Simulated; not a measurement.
# Ni3Ga3Ti3, a composed functional: a self-consistent calculation at fixed positions

Program: an electronic-structure code (development build), plane waves with its own PAW datasets. The cell matches entry 1522447 of the Crystallography Open Database, at 1.033 times its volume per atom.

## Input

Lengths are in Å, energies in eV and positions fractional. Keys for the starting density, mixing and convergence are left out.

```yaml
crystal:
  lattice:
    - [3.435943, 5.951228, 0.0]
    - [-3.435943, 5.951228, 0.0]
    - [0.0, 0.0, 3.201422]
  atoms:
    - { symbol: Ni, position: [0.0, 0.0, 0.5] }
    - { symbol: Ni, position: [0.3333, 0.3334, 0.0] }
    - { symbol: Ni, position: [0.6667, 0.6666, 0.0] }
    - { symbol: Ga, position: [0.273, 0.727, 0.0] }
    - { symbol: Ga, position: [0.727, 0.0, 0.0] }
    - { symbol: Ga, position: [0.0, 0.273, 0.0] }
    - { symbol: Ti, position: [0.615, 0.385, 0.5] }
    - { symbol: Ti, position: [0.385, 0.0, 0.5] }
    - { symbol: Ti, position: [0.0, 0.615, 0.5] }
kpoints:
  mp_grid: { grid: [3, 3, 6], shift: [0.0, 0.0, 0.5] }
magnetization:
  spin_polarized: false
scf:
  occupations: { method: fermi_dirac, width: 0.1131 }
  lower_state_search: "off"
hamiltonian:
  pseudopotentials: { kind: paw }
  xc: { exchange: r2scan, correlation: pbe }
basis:
  ecutwfc: 500
```

## Result

- Free energy: -36420.3082 eV per cell, -4046.7009 eV per atom (its zero depends on the PAW datasets)
- Energy extrapolated to zero smearing: -36420.2234 eV per cell
- Valence electrons: 129
- k-points at the start of the run: 12
- Spin: not polarised

Electrons near each atom are the smooth valence density's integral over a sphere (radii in Å: Ni 1.38, Ga 1.40, Ti 1.40). The spheres may overlap, only waves up to 11 Å⁻¹ are summed, and the values aren't ionic charges.

| Atom | Electrons |
|---|---|
| Ni 1 | 18.04 |
| Ni 2 | 17.88 |
| Ni 3 | 17.88 |
| Ga 4 | 12.40 |
| Ga 5 | 12.40 |
| Ga 6 | 12.40 |
| Ti 7 | 10.75 |
| Ti 8 | 10.75 |
| Ti 9 | 10.75 |

Long-wave Fourier components of the smooth valence density, as its integral over the cell times exp(-iG·r), in electrons:

| h k l | d, Å | Re | Im |
|---|---|---|---|
| 1 1 0 | 5.951 | 3.14 | 0.00 |
| 1 0 0 | 5.951 | 3.14 | 0.00 |
| 0 1 0 | 5.951 | 3.12 | 0.00 |
| 2 1 0 | 3.436 | 20.3 | -3.57 |
| 1 2 0 | 3.436 | 20.3 | 3.57 |
| 1 -1 0 | 3.436 | 20.3 | 3.57 |
| 0 0 1 | 3.201 | 19.6 | 0.00 |
| 2 2 0 | 2.976 | 0.60 | 0.00 |
| 2 0 0 | 2.976 | 0.60 | 0.00 |
| 0 2 0 | 2.976 | 0.63 | 0.00 |
| 1 0 1 | 2.819 | -16.8 | 0.00 |
| 1 0 -1 | 2.819 | -16.8 | 0.00 |
| 1 1 1 | 2.819 | -16.8 | 0.00 |
| 1 1 -1 | 2.819 | -16.8 | 0.00 |

This state isn't known to be the ground state.
